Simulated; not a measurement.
# Cu2Bi2S2, r2SCAN: a self-consistent calculation at fixed positions

Program: an electronic-structure code (development build), plane waves with its own PAW datasets. The cell is a known structure type with other elements put in, at an estimated volume. It was generated, and needn't be a real material.

## Input

Lengths are in Å, energies in eV and positions fractional. Keys for the starting density, mixing and convergence are left out.

```yaml
crystal:
  lattice:
    - [2.17590866, 3.54717573, 0.0]
    - [2.17590866, -3.54717573, 0.0]
    - [0.0, 0.0, -8.54174037]
  atoms:
    - { symbol: Cu, position: [0.4328, 0.5672, 0.7514] }
    - { symbol: Cu, position: [0.5672, 0.4328, 0.2514] }
    - { symbol: Bi, position: [0.995, 0.005, 0.5] }
    - { symbol: Bi, position: [0.005, 0.995, 0.0] }
    - { symbol: S, position: [0.7859, 0.2141, 0.7516] }
    - { symbol: S, position: [0.2141, 0.7859, 0.2516] }
kpoints:
  mp_grid: { grid: [5, 5, 2], shift: [0.0, 0.0, 0.5] }
magnetization:
  spin_polarized: false
scf:
  occupations: { method: fermi_dirac }
  lower_state_search: "off"
hamiltonian:
  pseudopotentials: { kind: paw }
  xc: r2scan
basis:
  ecutwfc: 500
```

## Result

- Free energy: -39894.4303 eV per cell, -6649.0717 eV per atom (its zero depends on the PAW datasets)
- Energy extrapolated to zero smearing: -39894.3632 eV per cell
- Valence electrons: 80
- k-points at the start of the run: 9
- Spin: not polarised

Electrons near each atom are the smooth valence density's integral over a sphere (radii in Å: Cu 1.40, Bi 1.40, S 1.32). The spheres may overlap, only waves up to 11 Å⁻¹ are summed, and the values aren't ionic charges.

| Atom | Electrons |
|---|---|
| Cu 1 | 18.39 |
| Cu 2 | 18.39 |
| Bi 3 | 12.77 |
| Bi 4 | 12.77 |
| S 5 | 5.42 |
| S 6 | 5.42 |

Long-wave Fourier components of the smooth valence density, as its integral over the cell times exp(-iG·r), in electrons:

| h k l | d, Å | Re | Im |
|---|---|---|---|
| 0 0 2 | 4.271 | -19.7 | 0.74 |
| 0 1 0 | 3.709 | -8.19 | 0.00 |
| 1 0 0 | 3.709 | -8.19 | 0.00 |
| 1 -1 0 | 3.547 | 33.1 | 0.00 |
| 0 1 1 | 3.402 | -6.41 | 0.61 |
| 0 1 -1 | 3.402 | 6.41 | 0.61 |
| 1 0 1 | 3.402 | 6.41 | -0.61 |
| 1 0 -1 | 3.402 | -6.41 | -0.61 |
| 1 -1 1 | 3.276 | -25.1 | -0.85 |
| 1 -1 -1 | 3.276 | 25.1 | -0.85 |
| 0 1 2 | 2.801 | 39.2 | -0.43 |
| 0 1 -2 | 2.801 | 39.2 | 0.43 |
| 1 0 2 | 2.801 | 39.2 | -0.43 |
| 1 0 -2 | 2.801 | 39.2 | 0.43 |

This state isn't known to be the ground state.
